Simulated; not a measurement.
# CaAu5, PBE: a self-consistent calculation at fixed positions

Program: an electronic-structure code (development build), plane waves with its own PAW datasets. The cell is a known structure type with other elements put in, at an estimated volume. It was generated, and needn't be a real material.

## Input

Lengths are in Å, energies in eV and positions fractional. Keys for the starting density, mixing and convergence are left out.

```yaml
crystal:
  lattice:
    - [2.756736, 4.774804, 0.0]
    - [-2.756736, 4.774804, 0.0]
    - [0.0, 0.0, 4.524754]
  atoms:
    - { symbol: Ca, position: [0.0, 0.0, 0.0] }
    - { symbol: Au, position: [0.5, 0.5, 0.5] }
    - { symbol: Au, position: [0.5, 0.0, 0.5] }
    - { symbol: Au, position: [0.0, 0.5, 0.5] }
    - { symbol: Au, position: [0.3333, 0.3334, 0.0] }
    - { symbol: Au, position: [0.6666, 0.6667, 0.0] }
kpoints:
  mp_grid: { grid: [4, 4, 4], shift: [0.0, 0.0, 0.0] }
magnetization:
  spin_polarized: false
scf:
  occupations: { method: fermi_dirac, width: 0.0119 }
  lower_state_search: "off"
hamiltonian:
  pseudopotentials: { kind: paw }
  xc: pbe
basis:
  ecutwfc: 420
```

## Result

- Free energy: -67565.6727 eV per cell, -11260.9454 eV per atom (its zero depends on the PAW datasets)
- Energy extrapolated to zero smearing: -67565.6718 eV per cell
- Valence electrons: 105
- k-points at the start of the run: 21
- Spin: not polarised

Electrons near each atom are the smooth valence density's integral over a sphere (radii in Å: Ca 1.40, Au 1.40). The spheres may overlap, only waves up to 11 Å⁻¹ are summed, and the values aren't ionic charges.

| Atom | Electrons |
|---|---|
| Ca 1 | 8.35 |
| Au 2 | 17.98 |
| Au 3 | 17.97 |
| Au 4 | 17.97 |
| Au 5 | 17.95 |
| Au 6 | 17.95 |

Long-wave Fourier components of the smooth valence density, as the integral over the cell of the density times exp(-iG·r), in electrons:

| h k l | d, Å | Re | Im |
|---|---|---|---|
| 0 1 0 | 4.775 | -23.6 | 0.00 |
| 1 0 0 | 4.775 | -23.6 | 0.00 |
| 1 1 0 | 4.775 | -23.6 | 0.00 |
| 0 0 1 | 4.525 | -7.79 | 0.00 |
| 0 1 1 | 3.284 | 5.96 | 0.00 |
| 0 1 -1 | 3.284 | 5.96 | 0.00 |
| 1 0 1 | 3.284 | 5.96 | 0.00 |
| 1 0 -1 | 3.284 | 5.96 | 0.00 |
| 1 1 1 | 3.284 | 5.97 | 0.00 |
| 1 1 -1 | 3.284 | 5.97 | 0.00 |
| 1 -1 0 | 2.757 | 15.9 | 0.01 |
| 1 2 0 | 2.757 | 15.9 | -0.01 |
| 2 1 0 | 2.757 | 15.9 | 0.01 |
| 0 2 0 | 2.387 | 22.7 | 0.01 |

This state isn't known to be the ground state.
